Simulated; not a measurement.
# O4Bi2K2, PBE: a self-consistent calculation at fixed positions

Program: an electronic-structure code (development build), plane waves with its own PAW datasets. The cell is strained, with displaced atoms. It was generated, and needn't be a real material.

## Input

Lengths are in Å, energies in eV and positions fractional. Keys for the starting density, mixing and convergence are left out.

```yaml
crystal:
  lattice:
    - [3.745036, 3.838123, 0.096699]
    - [3.826323, -3.918668, -0.102321]
    - [3.309202, -0.158589, -4.937928]
  atoms:
    - { symbol: O, position: [0.523962, 0.906909, 0.725458] }
    - { symbol: O, position: [0.074617, 0.475853, 0.790644] }
    - { symbol: O, position: [0.456987, 0.036833, 0.303723] }
    - { symbol: O, position: [0.916638, 0.561494, 0.238536] }
    - { symbol: Bi, position: [0.160379, 0.819692, 0.761982] }
    - { symbol: Bi, position: [0.839027, 0.176018, 0.231319] }
    - { symbol: K, position: [0.595517, 0.407327, 0.75451] }
    - { symbol: K, position: [0.391321, 0.614166, 0.244153] }
kpoints:
  mp_grid: { grid: [4, 4, 4], shift: [0.0, 0.0, 0.0] }
magnetization:
  spin_polarized: false
scf:
  occupations: { method: fermi_dirac, width: 0.0259 }
  lower_state_search: "off"
hamiltonian:
  pseudopotentials: { kind: paw }
  xc: pbe
basis:
  ecutwfc: 420
```

## Result

- Free energy: -30136.4300 eV per cell, -3767.0538 eV per atom (its zero depends on the PAW datasets)
- Energy extrapolated to zero smearing: -30136.4300 eV per cell
- Valence electrons: 72
- k-points at the start of the run: 36
- Spin: not polarised

Electrons near each atom are the smooth valence density's integral over a sphere (radii in Å: O 0.95, Bi 1.40, K 1.40). The spheres may overlap, only waves up to 11 Å⁻¹ are summed, and the values aren't ionic charges.

| Atom | Electrons |
|---|---|
| O 1 | 5.74 |
| O 2 | 5.82 |
| O 3 | 5.69 |
| O 4 | 5.61 |
| Bi 5 | 13.48 |
| Bi 6 | 12.95 |
| K 7 | 7.91 |
| K 8 | 7.94 |

Long-wave Fourier components of the smooth valence density, as the integral over the cell of the density times exp(-iG·r), in electrons:

| h k l | d, Å | Re | Im |
|---|---|---|---|
| 0 0 1 | 4.931 | 1.72 | 0.14 |
| 1 0 0 | 4.907 | -0.12 | -0.82 |
| 0 1 0 | 4.856 | -1.63 | 3.96 |
| 0 1 1 | 4.718 | -16.4 | -1.83 |
| 1 0 1 | 4.501 | 17.8 | -0.39 |
| 1 -1 0 | 3.874 | -22.5 | 0.40 |
| 1 1 1 | 3.768 | 0.51 | 1.37 |
| 1 1 0 | 3.143 | 8.64 | -1.43 |
| 1 -1 -1 | 3.124 | -12.4 | 0.45 |
| 1 -1 1 | 2.974 | 11.7 | 1.54 |
| 1 0 -1 | 2.937 | -5.49 | 0.64 |
| 1 1 2 | 2.864 | -10.7 | -2.31 |
| 0 1 -1 | 2.861 | 5.67 | 0.78 |
| 0 1 2 | 2.776 | 1.82 | -3.48 |

This state isn't known to be the ground state.
